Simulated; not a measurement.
# Ge2Na4F8, PBE: a self-consistent calculation at fixed positions

Program: an electronic-structure code (development build), plane waves with its own PAW datasets. The cell is a known structure type with other elements put in, then strained and with its atoms displaced. It was generated, and needn't be a real material.

## Input

Lengths are in Å, energies in eV and positions fractional. Keys for the starting density, mixing and convergence are left out.

```yaml
crystal:
  lattice:
    - [3.282808, 0.050503, -0.07196]
    - [0.144043, 9.413732, -0.18378]
    - [-0.397795, -0.113142, 5.595089]
  atoms:
    - { symbol: Ge, position: [0.977591, 0.018286, 0.023271] }
    - { symbol: Ge, position: [0.96331, 0.498491, 0.515598] }
    - { symbol: Na, position: [0.474019, 0.190369, 0.417399] }
    - { symbol: Na, position: [0.507153, 0.685907, 0.050897] }
    - { symbol: Na, position: [0.526928, 0.8321, 0.613576] }
    - { symbol: Na, position: [0.516755, 0.316778, 0.922489] }
    - { symbol: F, position: [0.624285, 0.446873, 0.233551] }
    - { symbol: F, position: [0.469675, 0.942284, 0.202227] }
    - { symbol: F, position: [0.445444, 0.574262, 0.743062] }
    - { symbol: F, position: [0.586418, 0.049387, 0.75116] }
    - { symbol: F, position: [0.996551, 0.215869, 0.16639] }
    - { symbol: F, position: [0.883303, 0.712362, 0.392851] }
    - { symbol: F, position: [0.031275, 0.800329, 0.834565] }
    - { symbol: F, position: [0.066751, 0.324668, 0.657708] }
kpoints:
  mp_grid: { grid: [6, 2, 3], shift: [0.0, 0.5, 0.5] }
magnetization:
  spin_polarized: false
scf:
  occupations: { method: gaussian, width: 0.018 }
  lower_state_search: "off"
hamiltonian:
  pseudopotentials: { kind: paw }
  xc: pbe
basis:
  ecutwfc: 420
```

## Result

- Free energy: -21010.0341 eV per cell, -1500.7167 eV per atom (its zero depends on the PAW datasets)
- Energy extrapolated to zero smearing: -21010.0341 eV per cell
- Valence electrons: 120
- k-points at the start of the run: 18
- Spin: not polarised

Electrons near each atom are the smooth valence density's integral over a sphere (radii in Å: Ge 1.40, Na 1.40, F 0.96). The spheres may overlap, only waves up to 11 Å⁻¹ are summed, and the values aren't ionic charges.

| Atom | Electrons |
|---|---|
| Ge 1 | 13.16 |
| Ge 2 | 13.29 |
| Na 3 | 8.52 |
| Na 4 | 8.64 |
| Na 5 | 8.81 |
| Na 6 | 8.66 |
| F 7 | 6.75 |
| F 8 | 6.74 |
| F 9 | 6.74 |
| F 10 | 6.75 |
| F 11 | 6.77 |
| F 12 | 6.73 |
| F 13 | 6.74 |
| F 14 | 6.79 |

Long-wave Fourier components of the smooth valence density, as its integral over the cell times exp(-iG·r), in electrons:

| h k l | d, Å | Re | Im |
|---|---|---|---|
| 0 1 0 | 9.405 | -0.41 | -0.38 |
| 0 0 1 | 5.582 | 1.84 | 3.63 |
| 0 1 -1 | 4.882 | 23.6 | 1.31 |
| 0 1 1 | 4.722 | 12.4 | -3.51 |
| 0 2 0 | 4.703 | 0.97 | 1.85 |
| 0 2 -1 | 3.666 | 6.82 | -0.84 |
| 0 2 1 | 3.531 | -5.35 | -1.91 |
| 1 0 0 | 3.268 | -6.80 | 9.24 |
| 0 3 0 | 3.135 | 2.51 | -2.13 |
| 1 1 0 | 3.114 | -4.46 | -4.71 |
| 1 -1 0 | 3.061 | 0.83 | 1.60 |
| 1 0 -1 | 2.941 | -9.16 | 0.04 |
| 1 1 -1 | 2.843 | 46.4 | -0.65 |
| 0 0 2 | 2.791 | 4.55 | -7.85 |

This state isn't known to be the ground state.
